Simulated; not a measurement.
# FeF6Rb2Na, PBE: a self-consistent calculation at fixed positions

Program: an electronic-structure code (development build), plane waves with its own PAW datasets. The cell matches entry 1518172 of the Crystallography Open Database, at 1.036 times its volume per atom.

## Input

Lengths are in Å, energies in eV and positions fractional. Keys for the starting density, mixing and convergence are left out.

```yaml
crystal:
  lattice:
    - [0.0, 4.281795, 4.281795]
    - [4.281795, 0.0, 4.281795]
    - [4.281795, 4.281795, 0.0]
  atoms:
    - { symbol: Fe, position: [0.0, 0.0, 0.0] }
    - { symbol: F, position: [0.7716, 0.2284, 0.2284] }
    - { symbol: F, position: [0.2284, 0.7716, 0.2284] }
    - { symbol: F, position: [0.2284, 0.7716, 0.7716] }
    - { symbol: F, position: [0.7716, 0.2284, 0.7716] }
    - { symbol: F, position: [0.2284, 0.2284, 0.7716] }
    - { symbol: F, position: [0.7716, 0.7716, 0.2284] }
    - { symbol: Rb, position: [0.25, 0.25, 0.25] }
    - { symbol: Rb, position: [0.75, 0.75, 0.75] }
    - { symbol: Na, position: [0.5, 0.5, 0.5] }
kpoints:
  mp_grid: { grid: [4, 4, 4], shift: [0.0, 0.0, 0.0] }
magnetization:
  spin_polarized: false
scf:
  occupations: { method: fermi_dirac }
  lower_state_search: "off"
hamiltonian:
  pseudopotentials: { kind: paw }
  xc: pbe
basis:
  ecutwfc: 420
```

## Result

- Free energy: -17360.0450 eV per cell, -1736.0045 eV per atom (its zero depends on the PAW datasets)
- Energy extrapolated to zero smearing: -17359.9112 eV per cell
- Valence electrons: 85
- k-points at the start of the run: 8
- Spin: not polarised

Electrons near each atom are the smooth valence density's integral over a sphere (radii in Å: Fe 1.40, F 0.96, Rb 1.40, Na 1.40). The spheres may overlap, only waves up to 11 Å⁻¹ are summed, and the values aren't ionic charges.

| Atom | Electrons |
|---|---|
| Fe 1 | 16.12 |
| F 2 | 6.68 |
| F 3 | 6.68 |
| F 4 | 6.68 |
| F 5 | 6.68 |
| F 6 | 6.68 |
| F 7 | 6.68 |
| Rb 8 | 7.47 |
| Rb 9 | 7.47 |
| Na 10 | 8.35 |

Long-wave Fourier components of the smooth valence density, as its integral over the cell times exp(-iG·r), in electrons:

| h k l | d, Å | Re | Im |
|---|---|---|---|
| 0 0 1 | 4.944 | 11.2 | 0.00 |
| 0 1 0 | 4.944 | 11.2 | 0.00 |
| 1 0 0 | 4.944 | 11.2 | 0.00 |
| 1 1 1 | 4.944 | 11.2 | 0.00 |
| 0 1 1 | 4.282 | 21.8 | 0.00 |
| 1 0 1 | 4.282 | 21.8 | 0.00 |
| 1 1 0 | 4.282 | 21.8 | 0.00 |
| 0 1 -1 | 3.028 | 16.1 | 0.00 |
| 1 0 -1 | 3.028 | 16.1 | 0.00 |
| 1 1 2 | 3.028 | 16.1 | 0.00 |
| 1 2 1 | 3.028 | 16.1 | 0.00 |
| 1 -1 0 | 3.028 | 16.1 | 0.00 |
| 2 1 1 | 3.028 | 16.1 | 0.00 |
| 1 2 2 | 2.582 | 2.76 | 0.00 |

This state isn't known to be the ground state.
